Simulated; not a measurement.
# SiFe2Co, a composed functional +U: a self-consistent calculation at fixed positions

Program: an electronic-structure code (development build), plane waves with its own PAW datasets. The cell is a known structure type with other elements put in, then strained and with its atoms displaced. It was generated, and needn't be a real material.

## Input

Lengths are in Å, energies in eV and positions fractional. Keys for the starting density, mixing and convergence are left out.

```yaml
crystal:
  lattice:
    - [0.002909, 2.862471, 2.858343]
    - [2.861311, 0.001311, 2.859941]
    - [2.858687, 2.861446, 0.003935]
  atoms:
    - { symbol: Si, position: [0.519226, 0.470762, 0.50604] }
    - { symbol: Fe, position: [0.188649, 0.211684, 0.272878] }
    - { symbol: Fe, position: [0.770725, 0.736382, 0.761879] }
    - { symbol: Co, position: [0.994428, 0.973899, 0.038656] }
kpoints:
  mp_grid: { grid: [6, 5, 6], shift: [0.0, 0.0, 0.0] }
magnetization:
  spin_polarized: false
scf:
  occupations: { method: gaussian, width: 0.0121 }
  lower_state_search: "off"
hamiltonian:
  pseudopotentials: { kind: paw }
  xc:
    exchange: { pbe: { weight: 1.0, kappa: 0.675, mu: 0.2384 } }
    correlation: pbesol
  hubbard:
    projectors: all-electron-ortho-atomic
    sites: [{ species: Fe, l: d, u_eff: 5.91 }]
basis:
  ecutwfc: 420
```

## Result

- Free energy: -14744.3245 eV per cell, -3686.0811 eV per atom (its zero depends on the PAW datasets)
- Energy extrapolated to zero smearing: -14744.3244 eV per cell
- Valence electrons: 53
- k-points at the start of the run: 92
- Spin: not polarised

Electrons near each atom are the smooth valence density's integral over a sphere (radii in Å: Si 1.40, Fe 1.40, Co 1.39). The spheres may overlap, only waves up to 11 Å⁻¹ are summed, and the values aren't ionic charges.

| Atom | Electrons |
|---|---|
| Si 1 | 3.69 |
| Fe 2 | 16.23 |
| Fe 3 | 16.09 |
| Co 4 | 17.01 |

Eigenvalues of the Hubbard occupation matrices (for one spin):

- Fe 2 3d: 0.17 0.78 0.81 0.88 0.90
- Fe 3 3d: 0.15 0.78 0.80 0.89 0.91

Long-wave Fourier components of the smooth valence density, as the integral over the cell of the density times exp(-iG·r), in electrons:

| h k l | d, Å | Re | Im |
|---|---|---|---|
| 1 1 1 | 3.304 | 4.71 | -1.91 |
| 0 1 0 | 3.302 | 13.6 | 2.21 |
| 1 0 0 | 3.300 | 18.0 | 1.44 |
| 0 0 1 | 3.298 | 10.6 | -3.04 |
| 1 0 1 | 2.861 | -8.89 | -3.10 |
| 0 1 1 | 2.858 | -9.17 | -2.04 |
| 1 1 0 | 2.857 | -7.21 | -3.60 |
| 1 2 1 | 2.023 | 24.5 | 6.59 |
| 2 1 1 | 2.023 | 23.4 | 4.21 |
| 1 1 2 | 2.022 | 25.8 | -1.54 |
| 1 -1 0 | 2.022 | 26.3 | -1.85 |
| 0 1 -1 | 2.021 | 25.1 | 8.33 |
| 1 0 -1 | 2.019 | 25.0 | 6.50 |
| 2 1 2 | 1.726 | 15.2 | -0.46 |

This state isn't known to be the ground state. Spin polarisation was switched off, and a magnetic state may lie much lower.
